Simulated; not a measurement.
# Li2Cl8Gd2, PBE: a self-consistent calculation at fixed positions

Program: an electronic-structure code (development build), plane waves with its own PAW datasets. The cell is strained, with displaced atoms. It was generated, and needn't be a real material.

## Input

Lengths are in Å, energies in eV and positions fractional. Keys for the starting density, mixing and convergence are left out.

```yaml
crystal:
  lattice:
    - [-0.194835, 6.832532, -0.065113]
    - [6.425833, -0.194835, 0.050613]
    - [3.063957, 3.385155, -6.746271]
  atoms:
    - { symbol: Li, position: [0.369703, 0.137906, 0.733037] }
    - { symbol: Li, position: [0.647377, 0.873091, 0.249673] }
    - { symbol: Cl, position: [0.86056, 0.650565, 0.095174] }
    - { symbol: Cl, position: [0.176598, 0.038851, 0.540992] }
    - { symbol: Cl, position: [0.531076, 0.269884, 0.081176] }
    - { symbol: Cl, position: [0.748574, 0.384174, 0.565553] }
    - { symbol: Cl, position: [0.119704, 0.342272, 0.917351] }
    - { symbol: Cl, position: [0.825341, 0.963813, 0.390295] }
    - { symbol: Cl, position: [0.42799, 0.775052, 0.918934] }
    - { symbol: Cl, position: [0.226318, 0.605342, 0.439826] }
    - { symbol: Gd, position: [0.867484, 0.588176, 0.751784] }
    - { symbol: Gd, position: [0.114111, 0.361888, 0.2358] }
kpoints:
  mp_grid: { grid: [3, 3, 3], shift: [0.5, 0.0, 0.0] }
magnetization:
  spin_polarized: false
scf:
  occupations: { method: fermi_dirac }
  lower_state_search: "off"
hamiltonian:
  pseudopotentials: { kind: paw }
  xc: pbe
basis:
  ecutwfc: 420
```

## Result

- Free energy: -27718.8440 eV per cell, -2309.9037 eV per atom (its zero depends on the PAW datasets)
- Energy extrapolated to zero smearing: -27717.9971 eV per cell
- Valence electrons: 98
- k-points at the start of the run: 14
- Spin: not polarised

Electrons near each atom are the smooth valence density's integral over a sphere (radii in Å: Li 1.40, Cl 1.28, Gd 1.40). The spheres may overlap, only waves up to 11 Å⁻¹ are summed, and the values aren't ionic charges.

| Atom | Electrons |
|---|---|
| Li 1 | 2.53 |
| Li 2 | 2.74 |
| Cl 3 | 6.23 |
| Cl 4 | 6.22 |
| Cl 5 | 6.25 |
| Cl 6 | 6.26 |
| Cl 7 | 6.27 |
| Cl 8 | 6.27 |
| Cl 9 | 6.20 |
| Cl 10 | 6.23 |
| Gd 11 | 15.67 |
| Gd 12 | 15.69 |

Long-wave Fourier components of the smooth valence density, as its integral over the cell times exp(-iG·r), in electrons:

| h k l | d, Å | Re | Im |
|---|---|---|---|
| 0 0 1 | 6.737 | 0.44 | -2.56 |
| 1 0 1 | 6.133 | -17.8 | -3.07 |
| 1 0 0 | 6.042 | 21.6 | 0.47 |
| 0 1 0 | 5.827 | -23.1 | -4.15 |
| 0 1 1 | 5.761 | -20.3 | -4.72 |
| 1 -1 0 | 4.817 | -3.49 | -0.97 |
| 1 1 1 | 4.543 | 0.61 | -0.11 |
| 1 -1 1 | 3.964 | 25.5 | -3.61 |
| 1 -1 -1 | 3.874 | -25.7 | 6.77 |
| 1 0 2 | 3.784 | -6.99 | -4.45 |
| 1 1 2 | 3.771 | 26.5 | 4.47 |
| 1 1 0 | 3.763 | -26.6 | -5.11 |
| 1 0 -1 | 3.720 | 3.54 | 1.63 |
| 0 1 -1 | 3.705 | 3.53 | 3.11 |

This state isn't known to be the ground state.
